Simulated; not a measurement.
# Nd4Pd4Ge4, r2SCAN: a self-consistent calculation at fixed positions

Program: an electronic-structure code (development build), plane waves with its own PAW datasets. The cell is a known structure type with other elements put in, at an estimated volume. It was generated, and needn't be a real material.

## Input

Lengths are in Å, energies in eV and positions fractional. Keys for the starting density, mixing and convergence are left out.

```yaml
crystal:
  lattice:
    - [4.35953447, 7.55093037, 0.0]
    - [-2.17976724, 3.77546519, 0.0]
    - [0.0, 0.0, 7.39745201]
  atoms:
    - { symbol: Nd, position: [0.0, 0.0, 0.25], spin: 3.0 }
    - { symbol: Nd, position: [0.5, 0.0, 0.25], spin: 3.0 }
    - { symbol: Nd, position: [0.0, 0.0, 0.75], spin: 3.0 }
    - { symbol: Nd, position: [0.5, 0.0, 0.75], spin: 3.0 }
    - { symbol: Pd, position: [0.16665, 0.3334, 0.0052], spin: 1.0 }
    - { symbol: Pd, position: [0.66665, 0.3334, 0.0052], spin: 1.0 }
    - { symbol: Pd, position: [0.3333, 0.6667, 0.5052], spin: 1.0 }
    - { symbol: Pd, position: [0.8333, 0.6667, 0.5052], spin: 1.0 }
    - { symbol: Ge, position: [0.16665, 0.3334, 0.4547] }
    - { symbol: Ge, position: [0.66665, 0.3334, 0.4547] }
    - { symbol: Ge, position: [0.3333, 0.6667, 0.9547] }
    - { symbol: Ge, position: [0.8333, 0.6667, 0.9547] }
kpoints:
  mp_grid: { grid: [3, 5, 3], shift: [0.0, 0.5, 0.5] }
magnetization:
  spin_polarized: true
scf:
  occupations: { method: fermi_dirac, width: 0.0115 }
hamiltonian:
  pseudopotentials: { kind: paw }
  xc: r2scan
basis:
  ecutwfc: 500
```

## Result

- Free energy: -74546.2815 eV per cell, -6212.1901 eV per atom (its zero depends on the PAW datasets)
- Energy extrapolated to zero smearing: -74546.2804 eV per cell
- Valence electrons: 184
- k-points at the start of the run: 23
- Spin: collinear
- Total spin moment of the cell: about 13.8 μB

Electrons near each atom are the smooth valence density's integral over a sphere (radii in Å: Nd 1.40, Pd 1.40, Ge 1.40). The spheres may overlap, only waves up to 11 Å⁻¹ are summed, and the values aren't ionic charges. The spin moments are the program's own, from other spheres that don't overlap.

| Atom | Electrons | Spin moment, μB |
|---|---|---|
| Nd 1 | 11.51 | 3.10 |
| Nd 2 | 11.51 | 3.10 |
| Nd 3 | 11.51 | 3.11 |
| Nd 4 | 11.51 | 3.11 |
| Pd 5 | 17.48 | 0.05 |
| Pd 6 | 17.48 | 0.05 |
| Pd 7 | 17.48 | 0.05 |
| Pd 8 | 17.48 | 0.05 |
| Ge 9 | 13.20 | 0.04 |
| Ge 10 | 13.20 | 0.04 |
| Ge 11 | 13.20 | 0.04 |
| Ge 12 | 13.20 | 0.04 |

Long-wave Fourier components of the smooth valence density, as its integral over the cell times exp(-iG·r), in electrons:

| h k l | d, Å | Re | Im |
|---|---|---|---|
| 0 1 0 | 3.776 | -15.7 | 0.01 |
| 2 0 0 | 3.776 | -15.7 | -0.01 |
| 2 1 0 | 3.776 | -15.6 | 0.00 |
| 0 0 2 | 3.699 | 57.3 | 20.0 |
| 0 1 1 | 3.363 | -11.6 | -9.58 |
| 0 1 -1 | 3.363 | 11.5 | -9.59 |
| 2 0 1 | 3.363 | -11.5 | -9.60 |
| 2 0 -1 | 3.363 | 11.5 | -9.61 |
| 2 1 1 | 3.363 | 11.5 | 9.60 |
| 2 1 -1 | 3.363 | -11.5 | 9.61 |
| 0 1 2 | 2.642 | -57.7 | -8.34 |
| 0 1 -2 | 2.642 | -57.7 | 8.36 |
| 2 0 2 | 2.642 | -57.7 | -8.38 |
| 2 0 -2 | 2.642 | -57.7 | 8.34 |

This state isn't known to be the ground state. An open f shell has many self-consistent states, and a run often ends in a higher one.
